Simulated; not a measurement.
# P3O8K, r2SCAN: a self-consistent calculation at fixed positions

Program: an electronic-structure code (development build), plane waves with its own PAW datasets. The cell is a known structure type with other elements put in, then strained and with its atoms displaced. It was generated, and needn't be a real material.

## Input

Lengths are in Å, energies in eV and positions fractional. Keys for the starting density, mixing and convergence are left out.

```yaml
crystal:
  lattice:
    - [4.443539, 2.763829, 0.013672]
    - [4.550974, -2.932151, -0.015081]
    - [0.70102, -0.053155, -7.957453]
  atoms:
    - { symbol: P, position: [0.623986, 0.623346, 0.706837] }
    - { symbol: P, position: [0.379084, 0.390549, 0.286573] }
    - { symbol: O, position: [0.227787, 0.211487, 0.449268] }
    - { symbol: O, position: [0.795309, 0.768332, 0.551512] }
    - { symbol: P, position: [0.014088, 0.990083, 0.50874] }
    - { symbol: K, position: [0.000877, 0.989054, 0.993549] }
    - { symbol: O, position: [0.274475, 0.755431, 0.683701] }
    - { symbol: O, position: [0.220085, 0.729287, 0.330063] }
    - { symbol: O, position: [0.736188, 0.236961, 0.321255] }
    - { symbol: O, position: [0.77159, 0.257125, 0.675111] }
    - { symbol: O, position: [0.679119, 0.695956, 0.906505] }
    - { symbol: O, position: [0.309967, 0.317074, 0.100945] }
kpoints:
  mp_grid: { grid: [4, 4, 3], shift: [0.5, 0.0, 0.0] }
magnetization:
  spin_polarized: false
scf:
  occupations: { method: fermi_dirac }
  lower_state_search: "off"
hamiltonian:
  pseudopotentials: { kind: paw }
  xc: r2scan
basis:
  ecutwfc: 500
```

## Result

- Free energy: -8363.2963 eV per cell, -696.9414 eV per atom (its zero depends on the PAW datasets)
- Energy extrapolated to zero smearing: -8363.2795 eV per cell
- Valence electrons: 72
- k-points at the start of the run: 24
- Spin: not polarised

Electrons near each atom are the smooth valence density's integral over a sphere (radii in Å: P 1.39, O 0.95, K 1.40). The spheres may overlap, only waves up to 11 Å⁻¹ are summed, and the values aren't ionic charges.

| Atom | Electrons |
|---|---|
| P 1 | 6.06 |
| P 2 | 6.28 |
| O 3 | 5.57 |
| O 4 | 5.61 |
| P 5 | 4.57 |
| K 6 | 7.79 |
| O 7 | 5.71 |
| O 8 | 5.67 |
| O 9 | 5.63 |
| O 10 | 5.59 |
| O 11 | 5.55 |
| O 12 | 5.61 |

Long-wave Fourier components of the smooth valence density, as its integral over the cell times exp(-iG·r), in electrons:

| h k l | d, Å | Re | Im |
|---|---|---|---|
| 0 0 1 | 7.957 | -9.70 | 0.43 |
| 0 1 0 | 4.886 | 2.89 | 1.04 |
| 1 0 0 | 4.727 | 3.82 | -0.44 |
| 1 1 0 | 4.478 | 12.7 | 1.08 |
| 0 1 1 | 4.272 | -12.4 | 1.21 |
| 1 0 1 | 4.133 | -12.6 | 0.25 |
| 0 1 -1 | 4.062 | 12.2 | -0.41 |
| 1 1 1 | 4.057 | 9.57 | 0.58 |
| 1 0 -1 | 3.998 | 10.5 | 0.20 |
| 0 0 2 | 3.978 | 3.69 | 0.32 |
| 1 1 -1 | 3.764 | -12.5 | -0.41 |
| 0 1 2 | 3.174 | 6.65 | 1.78 |
| 1 1 2 | 3.112 | -9.39 | 0.47 |
| 1 0 2 | 3.102 | 7.53 | 0.11 |

This state isn't known to be the ground state.
